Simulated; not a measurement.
# Ir4Yb8, revPBE: a self-consistent calculation at fixed positions

Program: an electronic-structure code (development build), plane waves with its own PAW datasets. The cell is a known structure type with other elements put in, then strained and with its atoms displaced. It was generated, and needn't be a real material.

## Input

Lengths are in Å, energies in eV and positions fractional. Keys for the starting density, mixing and convergence are left out.

```yaml
crystal:
  lattice:
    - [7.481081, 0.004542, -0.001789]
    - [0.002894, 4.760995, -0.001239]
    - [-0.002134, -0.002318, 8.912436]
  atoms:
    - { symbol: Ir, position: [0.261342, 0.241014, 0.394385] }
    - { symbol: Ir, position: [0.251184, 0.746643, 0.895233] }
    - { symbol: Ir, position: [0.754621, 0.245601, 0.106875] }
    - { symbol: Ir, position: [0.757773, 0.749805, 0.610055] }
    - { symbol: Yb, position: [0.014887, 0.247407, 0.674965] }
    - { symbol: Yb, position: [0.488256, 0.756702, 0.178842] }
    - { symbol: Yb, position: [0.529507, 0.250297, 0.812495] }
    - { symbol: Yb, position: [0.99228, 0.765418, 0.322278] }
    - { symbol: Yb, position: [0.145255, 0.25307, 0.076682] }
    - { symbol: Yb, position: [0.343911, 0.762176, 0.575744] }
    - { symbol: Yb, position: [0.648022, 0.245936, 0.425244] }
    - { symbol: Yb, position: [0.842244, 0.76365, 0.932976] }
kpoints:
  mp_grid: { grid: [3, 4, 2], shift: [0.0, 0.0, 0.5] }
magnetization:
  spin_polarized: false
scf:
  occupations: { method: gaussian, width: 0.0229 }
  lower_state_search: "off"
hamiltonian:
  pseudopotentials: { kind: paw }
  xc: revpbe
basis:
  ecutwfc: 420
```

## Result

- Free energy: -158214.1307 eV per cell, -13184.5109 eV per atom (its zero depends on the PAW datasets)
- Energy extrapolated to zero smearing: -158214.1262 eV per cell
- Valence electrons: 260
- k-points at the start of the run: 12
- Spin: not polarised

Electrons near each atom are the smooth valence density's integral over a sphere (radii in Å: Ir 1.40, Yb 1.40). The spheres may overlap, only waves up to 11 Å⁻¹ are summed, and the values aren't ionic charges.

| Atom | Electrons |
|---|---|
| Ir 1 | 15.87 |
| Ir 2 | 15.82 |
| Ir 3 | 15.87 |
| Ir 4 | 15.84 |
| Yb 5 | 21.97 |
| Yb 6 | 21.97 |
| Yb 7 | 21.96 |
| Yb 8 | 21.97 |
| Yb 9 | 22.09 |
| Yb 10 | 22.09 |
| Yb 11 | 22.10 |
| Yb 12 | 22.10 |

Long-wave Fourier components of the smooth valence density, as its integral over the cell times exp(-iG·r), in electrons:

| h k l | d, Å | Re | Im |
|---|---|---|---|
| 0 0 1 | 8.912 | -1.10 | -0.60 |
| 1 0 0 | 7.481 | 0.42 | 1.84 |
| 1 0 -1 | 5.731 | 10.3 | 3.78 |
| 1 0 1 | 5.729 | 6.56 | 2.65 |
| 0 1 0 | 4.761 | 7.37 | -0.21 |
| 0 0 2 | 4.456 | 9.68 | -3.71 |
| 0 1 -1 | 4.200 | -4.73 | 3.89 |
| 0 1 1 | 4.199 | 1.33 | 0.42 |
| 1 1 0 | 4.019 | 3.27 | 1.05 |
| 1 -1 0 | 4.014 | -1.46 | 0.39 |
| 1 0 -2 | 3.829 | 9.16 | 2.68 |
| 1 0 2 | 3.828 | -3.38 | -3.25 |
| 2 0 0 | 3.740 | -0.44 | -3.39 |
| 1 1 -1 | 3.664 | -12.4 | -1.78 |

This state isn't known to be the ground state.
